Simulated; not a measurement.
# Ho2B4, PBEsol: a self-consistent calculation at fixed positions

Program: an electronic-structure code (development build), plane waves with its own PAW datasets. The cell is a known structure type with other elements put in, then strained and with its atoms displaced. It was generated, and needn't be a real material.

## Input

Lengths are in Å, energies in eV and positions fractional. Keys for the starting density, mixing and convergence are left out.

```yaml
crystal:
  lattice:
    - [0.017187, 3.582422, -0.019686]
    - [3.455912, 0.017187, 0.011605]
    - [1.716375, 1.834028, -6.127539]
  atoms:
    - { symbol: Ho, position: [0.009551, 0.985112, 0.99114] }
    - { symbol: Ho, position: [0.736228, 0.281226, 0.521546] }
    - { symbol: B, position: [0.383634, 0.384491, 0.161095] }
    - { symbol: B, position: [0.194493, 0.683361, 0.654506] }
    - { symbol: B, position: [0.29956, 0.815096, 0.343007] }
    - { symbol: B, position: [0.580917, 0.598675, 0.813511] }
kpoints:
  mp_grid: { grid: [5, 5, 3], shift: [0.0, 0.5, 0.0] }
magnetization:
  spin_polarized: false
scf:
  occupations: { method: fermi_dirac }
  lower_state_search: "off"
hamiltonian:
  pseudopotentials: { kind: paw }
  xc: pbesol
basis:
  ecutwfc: 420
```

## Result

- Free energy: -23023.3669 eV per cell, -3837.2278 eV per atom (its zero depends on the PAW datasets)
- Energy extrapolated to zero smearing: -23022.7662 eV per cell
- Valence electrons: 54
- k-points at the start of the run: 38
- Spin: not polarised

Electrons near each atom are the smooth valence density's integral over a sphere (radii in Å: Ho 1.40, B 1.15). The spheres may overlap, only waves up to 11 Å⁻¹ are summed, and the values aren't ionic charges.

| Atom | Electrons |
|---|---|
| Ho 1 | 19.13 |
| Ho 2 | 19.24 |
| B 3 | 2.62 |
| B 4 | 2.83 |
| B 5 | 2.71 |
| B 6 | 2.76 |

Long-wave Fourier components of the smooth valence density, as the integral over the cell of the density times exp(-iG·r), in electrons:

| h k l | d, Å | Re | Im |
|---|---|---|---|
| 0 0 1 | 6.123 | -0.38 | 3.71 |
| 1 0 1 | 3.448 | 11.1 | -12.9 |
| 1 0 0 | 3.428 | 10.9 | 10.4 |
| 0 1 0 | 3.332 | 9.15 | -10.1 |
| 0 1 1 | 3.320 | 16.3 | 12.8 |
| 0 0 2 | 3.062 | 24.2 | -2.46 |
| 1 0 2 | 2.707 | 14.8 | 13.1 |
| 1 0 -1 | 2.678 | 15.4 | -12.9 |
| 0 1 -1 | 2.646 | 13.5 | 12.4 |
| 0 1 2 | 2.629 | 6.34 | -8.36 |
| 1 1 1 | 2.499 | 0.25 | 4.29 |
| 1 -1 0 | 2.475 | 0.30 | -4.91 |
| 1 1 2 | 2.316 | 22.4 | -2.11 |
| 1 1 0 | 2.312 | 23.3 | -0.72 |

This state isn't known to be the ground state. Spin polarisation was switched off, and a magnetic state may lie much lower.
